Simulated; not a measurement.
# NdSc3C4, a composed functional: a self-consistent calculation at fixed positions

Program: an electronic-structure code (development build), plane waves with its own PAW datasets. The cell is a known structure type with other elements put in, at an estimated volume. It was generated, and needn't be a real material.

## Input

Lengths are in Å, energies in eV and positions fractional. Keys for the starting density, mixing and convergence are left out.

```yaml
crystal:
  lattice:
    - [0.0, 4.685937, 0.0]
    - [3.602733, 0.0, 0.0]
    - [1.801366, 2.342969, -6.467733]
  atoms:
    - { symbol: Nd, position: [0.0, 0.5, 0.0] }
    - { symbol: Sc, position: [0.5, 0.0, 0.0] }
    - { symbol: Sc, position: [0.81111, 0.81111, 0.37778] }
    - { symbol: Sc, position: [0.18889, 0.18889, 0.62222] }
    - { symbol: C, position: [0.4598, 0.6252, 0.7496] }
    - { symbol: C, position: [0.7906, 0.6252, 0.7496] }
    - { symbol: C, position: [0.5402, 0.3748, 0.2504] }
    - { symbol: C, position: [0.2094, 0.3748, 0.2504] }
kpoints:
  mp_grid: { grid: [4, 5, 3], shift: [0.5, 0.0, 0.5] }
magnetization:
  spin_polarized: false
scf:
  occupations: { method: fermi_dirac }
  lower_state_search: "off"
hamiltonian:
  pseudopotentials: { kind: paw }
  xc: { exchange: { pbe: 0.65, b88: 0.35 }, correlation: pbe }
basis:
  ecutwfc: 420
```

## Result

- Free energy: -14756.7799 eV per cell, -1844.5975 eV per atom (its zero depends on the PAW datasets)
- Energy extrapolated to zero smearing: -14756.5672 eV per cell
- Valence electrons: 63
- k-points at the start of the run: 30
- Spin: not polarised

Electrons near each atom are the smooth valence density's integral over a sphere (radii in Å: Nd 1.40, Sc 1.40, C 1.06). The spheres may overlap, only waves up to 11 Å⁻¹ are summed, and the values aren't ionic charges.

| Atom | Electrons |
|---|---|
| Nd 1 | 12.29 |
| Sc 2 | 9.76 |
| Sc 3 | 9.59 |
| Sc 4 | 9.59 |
| C 5 | 3.92 |
| C 6 | 3.92 |
| C 7 | 3.92 |
| C 8 | 3.92 |

Long-wave Fourier components of the smooth valence density, as its integral over the cell times exp(-iG·r), in electrons:

| h k l | d, Å | Re | Im |
|---|---|---|---|
| 0 0 1 | 6.468 | 7.56 | 0.00 |
| 1 0 0 | 4.406 | 3.14 | 0.00 |
| 1 0 1 | 4.406 | 3.14 | 0.00 |
| 0 1 0 | 3.471 | -3.08 | 0.00 |
| 0 1 1 | 3.471 | -3.08 | 0.00 |
| 0 0 2 | 3.234 | 4.12 | 0.00 |
| 1 0 -1 | 3.173 | -8.16 | 0.00 |
| 1 0 2 | 3.173 | -8.16 | 0.00 |
| 1 1 1 | 2.856 | 4.38 | 0.00 |
| 1 -1 0 | 2.856 | 4.38 | 0.00 |
| 0 1 2 | 2.765 | -4.51 | 0.00 |
| 0 1 -1 | 2.765 | -4.50 | 0.00 |
| 1 1 0 | 2.613 | -19.0 | 0.00 |
| 1 -1 1 | 2.613 | -19.0 | 0.00 |

This state isn't known to be the ground state.
